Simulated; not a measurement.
# Cs4Zn2P4, a composed functional: a self-consistent calculation at fixed positions

Program: an electronic-structure code (development build), plane waves with its own PAW datasets. The cell is a known structure type with other elements put in, at an estimated volume. It was generated, and needn't be a real material.

## Input

Lengths are in Å, energies in eV and positions fractional. Keys for the starting density, mixing and convergence are left out.

```yaml
crystal:
  lattice:
    - [0.0, 0.0, 6.268592]
    - [7.146256, -3.774712, 3.134296]
    - [7.146256, 3.774712, -3.134296]
  atoms:
    - { symbol: Cs, position: [0.3364, 0.0147, 0.6875] }
    - { symbol: Cs, position: [0.6636, 0.9853, 0.3125] }
    - { symbol: Cs, position: [0.1636, 0.6875, 0.0147] }
    - { symbol: Cs, position: [0.8364, 0.3125, 0.9853] }
    - { symbol: Zn, position: [0.25, 0.5, 0.5] }
    - { symbol: Zn, position: [0.75, 0.5, 0.5] }
    - { symbol: P, position: [0.348, 0.7393, 0.4353] }
    - { symbol: P, position: [0.652, 0.2607, 0.5647] }
    - { symbol: P, position: [0.152, 0.4353, 0.7393] }
    - { symbol: P, position: [0.848, 0.5647, 0.2607] }
kpoints:
  mp_grid: { grid: [4, 3, 3], shift: [0.5, 0.0, 0.0] }
magnetization:
  spin_polarized: false
scf:
  occupations: { method: fermi_dirac, width: 0.1025 }
  lower_state_search: "off"
hamiltonian:
  pseudopotentials: { kind: paw }
  xc: { exchange: { rpw86: 0.55, slater: 0.45 }, correlation: lda }
total_charge: -1
basis:
  ecutwfc: 420
```

## Result

- Free energy: -32314.2360 eV per cell, -3231.4236 eV per atom (its zero depends on the PAW datasets)
- Energy extrapolated to zero smearing: -32314.0695 eV per cell
- Valence electrons: 81
- k-points at the start of the run: 12
- Spin: not polarised

Electrons near each atom are the smooth valence density's integral over a sphere (radii in Å: Cs 1.40, Zn 1.40, P 1.39). The spheres may overlap, only waves up to 11 Å⁻¹ are summed, and the values aren't ionic charges.

| Atom | Electrons |
|---|---|
| Cs 1 | 6.71 |
| Cs 2 | 6.71 |
| Cs 3 | 6.71 |
| Cs 4 | 6.71 |
| Zn 5 | 11.78 |
| Zn 6 | 11.78 |
| P 7 | 4.48 |
| P 8 | 4.48 |
| P 9 | 4.48 |
| P 10 | 4.48 |

Long-wave Fourier components of the smooth valence density, as its integral over the cell times exp(-iG·r), in electrons:

| h k l | d, Å | Re | Im |
|---|---|---|---|
| 0 1 1 | 7.146 | 21.8 | 0.00 |
| 0 0 1 | 6.675 | -21.9 | 0.00 |
| 0 1 0 | 6.675 | -21.9 | 0.00 |
| 0 1 2 | 4.029 | -27.7 | 0.00 |
| 0 2 1 | 4.029 | -27.7 | 0.00 |
| 1 2 0 | 3.998 | -6.47 | 0.00 |
| 1 0 -2 | 3.998 | 6.47 | 0.00 |
| 1 1 1 | 3.998 | 6.47 | 0.00 |
| 1 -1 -1 | 3.998 | -6.47 | 0.00 |
| 0 1 -1 | 3.775 | 6.80 | 0.00 |
| 0 2 2 | 3.573 | -1.06 | 0.00 |
| 0 0 2 | 3.338 | 18.2 | 0.00 |
| 0 2 0 | 3.338 | 18.2 | 0.00 |
| 1 0 1 | 3.154 | 13.5 | 0.00 |

This state isn't known to be the ground state.
